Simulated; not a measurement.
# Ba2O6Mn2, PBE: a self-consistent calculation at fixed positions

Program: an electronic-structure code (development build), plane waves with its own PAW datasets. The cell is a slab in vacuum. It was generated, and needn't be a real material.

## Input

Lengths are in Å, energies in eV and positions fractional. Keys for the starting density, mixing and convergence are left out.

```yaml
crystal:
  lattice:
    - [4.771468, 0.0, 0.0]
    - [0.000348, 5.675808, 0.0]
    - [0.0, 0.0, 13.943632]
  atoms:
    - { symbol: Ba, position: [0.241988, 0.271384, 0.287682] }
    - { symbol: Ba, position: [0.752645, 0.256521, 0.058761] }
    - { symbol: O, position: [0.732105, 0.001113, 0.226261] }
    - { symbol: O, position: [0.228878, 0.99155, 0.117405] }
    - { symbol: O, position: [0.733949, 0.742371, 0.063742] }
    - { symbol: O, position: [0.243435, 0.51038, 0.117076] }
    - { symbol: O, position: [0.76325, 0.515719, 0.23008] }
    - { symbol: O, position: [0.247131, 0.750604, 0.286964] }
    - { symbol: Mn, position: [0.009935, 0.761126, 0.17551] }
    - { symbol: Mn, position: [0.486428, 0.750203, 0.174143] }
kpoints:
  mp_grid: { grid: [4, 3, 1], shift: [0.5, 0.5, 0.0] }
magnetization:
  spin_polarized: false
scf:
  occupations: { method: fermi_dirac }
  lower_state_search: "off"
hamiltonian:
  pseudopotentials: { kind: paw }
  xc: pbe
basis:
  ecutwfc: 420
```

## Result

- Free energy: -23105.4630 eV per cell, -2310.5463 eV per atom (its zero depends on the PAW datasets)
- Energy extrapolated to zero smearing: -23105.3005 eV per cell
- Valence electrons: 86
- k-points at the start of the run: 6
- Spin: not polarised

Electrons near each atom are the smooth valence density's integral over a sphere (radii in Å: Ba 1.40, O 0.95, Mn 1.40). The spheres may overlap, only waves up to 11 Å⁻¹ are summed, and the values aren't ionic charges.

| Atom | Electrons |
|---|---|
| Ba 1 | 7.34 |
| Ba 2 | 7.33 |
| O 3 | 5.58 |
| O 4 | 5.62 |
| O 5 | 5.57 |
| O 6 | 5.60 |
| O 7 | 5.59 |
| O 8 | 5.60 |
| Mn 9 | 15.69 |
| Mn 10 | 15.58 |

Long-wave Fourier components of the smooth valence density, as its integral over the cell times exp(-iG·r), in electrons:

| h k l | d, Å | Re | Im |
|---|---|---|---|
| 0 0 1 | 13.944 | 34.5 | -66.7 |
| 0 0 2 | 6.972 | -28.5 | -40.3 |
| 0 1 0 | 5.676 | -0.51 | 25.2 |
| 0 1 1 | 5.257 | 23.0 | 11.7 |
| 0 1 -1 | 5.257 | -22.5 | 11.3 |
| 1 0 0 | 4.771 | 0.76 | -1.83 |
| 0 0 3 | 4.648 | -23.1 | 3.30 |
| 1 0 1 | 4.514 | -4.82 | 4.95 |
| 1 0 -1 | 4.514 | 4.96 | 6.44 |
| 0 1 2 | 4.402 | 20.3 | -15.7 |
| 0 1 -2 | 4.402 | -20.6 | -13.8 |
| 1 0 2 | 3.938 | 2.36 | 6.39 |
| 1 0 -2 | 3.938 | -3.48 | 6.90 |
| 1 1 0 | 3.652 | 2.14 | -0.47 |

This state isn't known to be the ground state.
